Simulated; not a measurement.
# Cr4O4TeS2, a composed functional: a self-consistent calculation at fixed positions

Program: an electronic-structure code (development build), plane waves with its own PAW datasets. The cell is a crystal's, with a point defect. It was generated, and needn't be a real material.

## Input

Lengths are in Å, energies in eV and positions fractional. Keys for the starting density, mixing and convergence are left out.

```yaml
crystal:
  lattice:
    - [-0.003058, 0.037734, 3.455702]
    - [-0.453608, -7.502143, -0.079039]
    - [5.605752, 0.368235, 1.722917]
  atoms:
    - { symbol: Cr, position: [0.989996, 0.513414, 0.034243] }
    - { symbol: O, position: [0.391059, 0.523929, 0.243276] }
    - { symbol: Te, position: [0.717733, 0.993885, 0.638849] }
    - { symbol: S, position: [0.611865, 0.646325, 0.722055] }
    - { symbol: S, position: [0.636814, 0.3478, 0.698863] }
    - { symbol: Cr, position: [0.311201, 0.773409, 0.361733] }
    - { symbol: Cr, position: [0.288928, 0.224802, 0.37367] }
    - { symbol: Cr, position: [0.983047, 0.987681, 0.989778] }
    - { symbol: O, position: [0.886873, 0.768839, 0.191165] }
    - { symbol: O, position: [0.897933, 0.242851, 0.18563] }
    - { symbol: O, position: [0.420435, 0.001211, 0.187245] }
kpoints:
  mp_grid: { grid: [5, 3, 3], shift: [0.0, 0.5, 0.5] }
magnetization:
  spin_polarized: false
scf:
  occupations: { method: methfessel_paxton, width: 0.2787 }
  lower_state_search: "off"
hamiltonian:
  pseudopotentials: { kind: paw }
  xc: { exchange: { b88: 0.28, slater: 0.72 }, correlation: vwn5 }
basis:
  ecutwfc: 420
```

## Result

- Free energy: -24291.8961 eV per cell, -2208.3542 eV per atom (its zero depends on the PAW datasets)
- Energy extrapolated to zero smearing: -24291.8879 eV per cell
- Valence electrons: 108
- k-points at the start of the run: 23
- Spin: not polarised

Electrons near each atom are the smooth valence density's integral over a sphere (radii in Å: Cr 1.40, O 0.95, Te 1.40, S 1.32). The spheres may overlap, only waves up to 11 Å⁻¹ are summed, and the values aren't ionic charges.

| Atom | Electrons |
|---|---|
| Cr 1 | 13.31 |
| O 2 | 5.61 |
| Te 3 | 14.38 |
| S 4 | 5.30 |
| S 5 | 5.39 |
| Cr 6 | 13.91 |
| Cr 7 | 13.66 |
| Cr 8 | 13.64 |
| O 9 | 5.69 |
| O 10 | 5.60 |
| O 11 | 5.71 |

Long-wave Fourier components of the smooth valence density, as its integral over the cell times exp(-iG·r), in electrons:

| h k l | d, Å | Re | Im |
|---|---|---|---|
| 0 1 0 | 7.458 | 13.1 | 3.32 |
| 0 0 1 | 5.576 | 3.26 | -21.3 |
| 0 1 -1 | 4.753 | -7.90 | -2.41 |
| 0 1 1 | 4.225 | -5.34 | 7.16 |
| 0 2 0 | 3.729 | 9.56 | -0.46 |
| 1 0 0 | 3.304 | 6.95 | -2.35 |
| 1 0 1 | 3.297 | 1.84 | 6.27 |
| 0 2 -1 | 3.291 | 26.0 | -18.7 |
| 1 -1 1 | 3.081 | -4.99 | -1.49 |
| 1 1 0 | 3.038 | -0.88 | 5.21 |
| 1 -1 0 | 3.003 | -0.10 | 6.58 |
| 1 1 1 | 2.954 | -6.29 | 1.42 |
| 0 2 1 | 2.938 | 21.2 | 16.4 |
| 0 0 2 | 2.788 | -3.36 | -4.94 |

This state isn't known to be the ground state.
